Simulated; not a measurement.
# Cd4, r2SCAN: a self-consistent calculation at fixed positions

Program: an electronic-structure code (development build), plane waves with its own PAW datasets. The cell is disordered. It was generated, and needn't be a real material.

## Input

Lengths are in Å, energies in eV and positions fractional. Keys for the starting density, mixing and convergence are left out.

```yaml
crystal:
  lattice:
    - [4.466111, 0.422578, -0.606189]
    - [-1.010282, 5.067189, 0.783431]
    - [0.739187, -0.077366, 3.964414]
  atoms:
    - { symbol: Cd, position: [0.979651, 0.857453, 0.254095] }
    - { symbol: Cd, position: [0.129589, 0.370606, 0.574247] }
    - { symbol: Cd, position: [0.476269, 0.939432, 0.691732] }
    - { symbol: Cd, position: [0.624387, 0.40341, 0.036578] }
kpoints:
  mp_grid: { grid: [4, 4, 5], shift: [0.0, 0.0, 0.0] }
magnetization:
  spin_polarized: false
scf:
  occupations: { method: methfessel_paxton, width: 0.1023 }
  lower_state_search: "off"
hamiltonian:
  pseudopotentials: { kind: paw }
  xc: r2scan
basis:
  ecutwfc: 500
```

## Result

- Free energy: -33072.2956 eV per cell, -8268.0739 eV per atom (its zero depends on the PAW datasets)
- Energy extrapolated to zero smearing: -33072.2956 eV per cell
- Valence electrons: 80
- k-points at the start of the run: 42
- Spin: not polarised

Electrons near each atom are the smooth valence density's integral over a sphere (radii in Å: Cd 1.40). The spheres may overlap, only waves up to 11 Å⁻¹ are summed, and the values aren't ionic charges.

| Atom | Electrons |
|---|---|
| Cd 1 | 18.72 |
| Cd 2 | 18.74 |
| Cd 3 | 18.73 |
| Cd 4 | 18.72 |

Long-wave Fourier components of the smooth valence density, as its integral over the cell times exp(-iG·r), in electrons:

| h k l | d, Å | Re | Im |
|---|---|---|---|
| 0 1 0 | 5.162 | 0.76 | -2.47 |
| 1 0 0 | 4.486 | -0.34 | -0.72 |
| 0 0 1 | 4.009 | -4.79 | 2.47 |
| 1 -1 0 | 3.618 | -0.24 | -6.77 |
| 0 1 1 | 3.331 | 1.38 | 0.86 |
| 1 1 0 | 3.194 | -5.03 | 2.47 |
| 1 0 1 | 3.081 | -3.05 | -0.81 |
| 0 1 -1 | 3.023 | -15.8 | -2.44 |
| 1 0 -1 | 2.905 | -22.7 | 37.2 |
| 1 -1 -1 | 2.716 | 25.4 | -3.37 |
| 1 -1 1 | 2.657 | -13.8 | -43.7 |
| 1 1 1 | 2.635 | 41.9 | -24.5 |
| 0 2 0 | 2.581 | 9.58 | 43.2 |
| 1 1 -1 | 2.380 | 9.61 | 22.1 |

This state isn't known to be the ground state.
